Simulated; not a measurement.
# BrBi2O4Yb, PBE: a self-consistent calculation at fixed positions

Program: an electronic-structure code (development build), plane waves with its own PAW datasets. The cell is a slab in vacuum. It was generated, and needn't be a real material.

## Input

Lengths are in Å, energies in eV and positions fractional. Keys for the starting density, mixing and convergence are left out.

```yaml
crystal:
  lattice:
    - [4.027396, 0.0, 0.0]
    - [-0.185532, -9.346226, 0.0]
    - [0.0, 0.0, 16.529167]
  atoms:
    - { symbol: Br, position: [0.945528, 0.474554, 0.189323] }
    - { symbol: Bi, position: [0.500495, 0.735811, 0.052293] }
    - { symbol: Bi, position: [0.524924, 0.251572, 0.050069] }
    - { symbol: O, position: [0.46828, 0.873866, 0.182354] }
    - { symbol: O, position: [0.019688, 0.844832, 0.062391] }
    - { symbol: O, position: [0.505634, 0.140314, 0.168826] }
    - { symbol: O, position: [0.033645, 0.142226, 0.043629] }
    - { symbol: Yb, position: [0.011189, 0.012798, 0.166776] }
kpoints:
  mp_grid: { grid: [5, 2, 1], shift: [0.0, 0.5, 0.0] }
magnetization:
  spin_polarized: false
scf:
  occupations: { method: fermi_dirac }
  lower_state_search: "off"
hamiltonian:
  pseudopotentials: { kind: paw }
  xc: pbe
basis:
  ecutwfc: 420
```

## Result

- Free energy: -43640.2316 eV per cell, -5455.0289 eV per atom (its zero depends on the PAW datasets)
- Energy extrapolated to zero smearing: -43640.0929 eV per cell
- Valence electrons: 85
- k-points at the start of the run: 5
- Spin: not polarised

Electrons near each atom are the smooth valence density's integral over a sphere (radii in Å: Br 1.40, Bi 1.40, O 0.95, Yb 1.40). The spheres may overlap, only waves up to 11 Å⁻¹ are summed, and the values aren't ionic charges.

| Atom | Electrons |
|---|---|
| Br 1 | 5.90 |
| Bi 2 | 12.55 |
| Bi 3 | 12.64 |
| O 4 | 5.46 |
| O 5 | 5.57 |
| O 6 | 5.56 |
| O 7 | 5.58 |
| Yb 8 | 21.97 |

Long-wave Fourier components of the smooth valence density, as its integral over the cell times exp(-iG·r), in electrons:

| h k l | d, Å | Re | Im |
|---|---|---|---|
| 0 0 1 | 16.529 | 58.5 | -50.7 |
| 0 1 0 | 9.346 | 29.7 | -2.97 |
| 0 0 2 | 8.265 | 7.73 | -56.5 |
| 0 1 1 | 8.136 | 16.0 | -24.0 |
| 0 1 -1 | 8.136 | 19.6 | 20.3 |
| 0 1 2 | 6.191 | -8.09 | -23.6 |
| 0 1 -2 | 6.191 | -4.96 | 24.3 |
| 0 0 3 | 5.510 | -17.4 | -24.6 |
| 0 1 3 | 4.746 | -19.0 | -3.94 |
| 0 1 -3 | 4.746 | -20.2 | 6.43 |
| 0 2 0 | 4.673 | -1.86 | -3.47 |
| 0 2 1 | 4.497 | -13.3 | -15.5 |
| 0 2 -1 | 4.497 | -11.2 | 8.65 |
| 0 0 4 | 4.132 | -4.21 | 1.49 |

This state isn't known to be the ground state.
